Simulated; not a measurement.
# LaEu5Pb2O2, r2SCAN: a self-consistent calculation at fixed positions

Program: an electronic-structure code (development build), plane waves with its own PAW datasets. The cell is a crystal's, with a point defect. It was generated, and needn't be a real material.

## Input

Lengths are in Å, energies in eV and positions fractional. Keys for the starting density, mixing and convergence are left out.

```yaml
crystal:
  lattice:
    - [5.122549, 0.000244, -5.122059]
    - [0.000124, 5.123297, -0.00012]
    - [5.123621, 3.0e-06, 5.12313]
  atoms:
    - { symbol: La, position: [0.241506, 0.981385, 0.248076] }
    - { symbol: Eu, position: [0.75624, 0.014091, 0.761162] }
    - { symbol: Eu, position: [0.009635, 0.499329, 0.035885] }
    - { symbol: Eu, position: [0.49147, 0.484512, 0.496425] }
    - { symbol: Eu, position: [0.243716, 0.975347, 0.746962] }
    - { symbol: Eu, position: [0.738101, 0.039404, 0.254911] }
    - { symbol: Pb, position: [0.018022, 0.478302, 0.50305] }
    - { symbol: Pb, position: [0.475229, 0.455277, 0.986193] }
    - { symbol: O, position: [0.004326, 0.037621, 0.998081] }
    - { symbol: O, position: [0.483864, 0.028197, 0.516925] }
kpoints:
  mp_grid: { grid: [3, 4, 3], shift: [0.0, 0.5, 0.0] }
magnetization:
  spin_polarized: false
scf:
  occupations: { method: fermi_dirac }
  lower_state_search: standard
hamiltonian:
  pseudopotentials: { kind: paw }
  xc: r2scan
total_charge: 1
basis:
  ecutwfc: 500
```

## Result

- Free energy: -75129.7329 eV per cell, -7512.9733 eV per atom (its zero depends on the PAW datasets)
- Energy extrapolated to zero smearing: -75129.3849 eV per cell
- Valence electrons: 135
- k-points at the start of the run: 18
- Spin: not polarised

Electrons near each atom are the smooth valence density's integral over a sphere (radii in Å: La 1.40, Eu 1.40, Pb 1.40, O 0.95). The spheres may overlap, only waves up to 11 Å⁻¹ are summed, and the values aren't ionic charges.

| Atom | Electrons |
|---|---|
| La 1 | 8.21 |
| Eu 2 | 14.68 |
| Eu 3 | 14.75 |
| Eu 4 | 14.74 |
| Eu 5 | 14.72 |
| Eu 6 | 14.72 |
| Pb 7 | 12.10 |
| Pb 8 | 12.09 |
| O 9 | 5.65 |
| O 10 | 5.64 |

Long-wave Fourier components of the smooth valence density, as its integral over the cell times exp(-iG·r), in electrons:

| h k l | d, Å | Re | Im |
|---|---|---|---|
| 0 0 1 | 7.245 | 0.03 | 4.31 |
| 1 0 0 | 7.244 | 0.63 | 0.21 |
| 0 1 0 | 5.123 | 9.13 | -9.85 |
| 1 0 1 | 5.123 | 21.4 | -1.74 |
| 1 0 -1 | 5.123 | 9.26 | 2.86 |
| 0 1 1 | 4.183 | -1.88 | 8.22 |
| 0 1 -1 | 4.183 | 3.62 | -9.36 |
| 1 1 0 | 4.183 | 5.89 | 11.6 |
| 1 -1 0 | 4.183 | -5.99 | 6.52 |
| 0 0 2 | 3.623 | 10.3 | -2.40 |
| 1 1 1 | 3.623 | 10.6 | 4.87 |
| 1 -1 1 | 3.623 | 11.0 | 5.32 |
| 1 1 -1 | 3.623 | -0.57 | -1.29 |
| 1 -1 -1 | 3.622 | -0.30 | -3.51 |

This state isn't known to be the ground state.
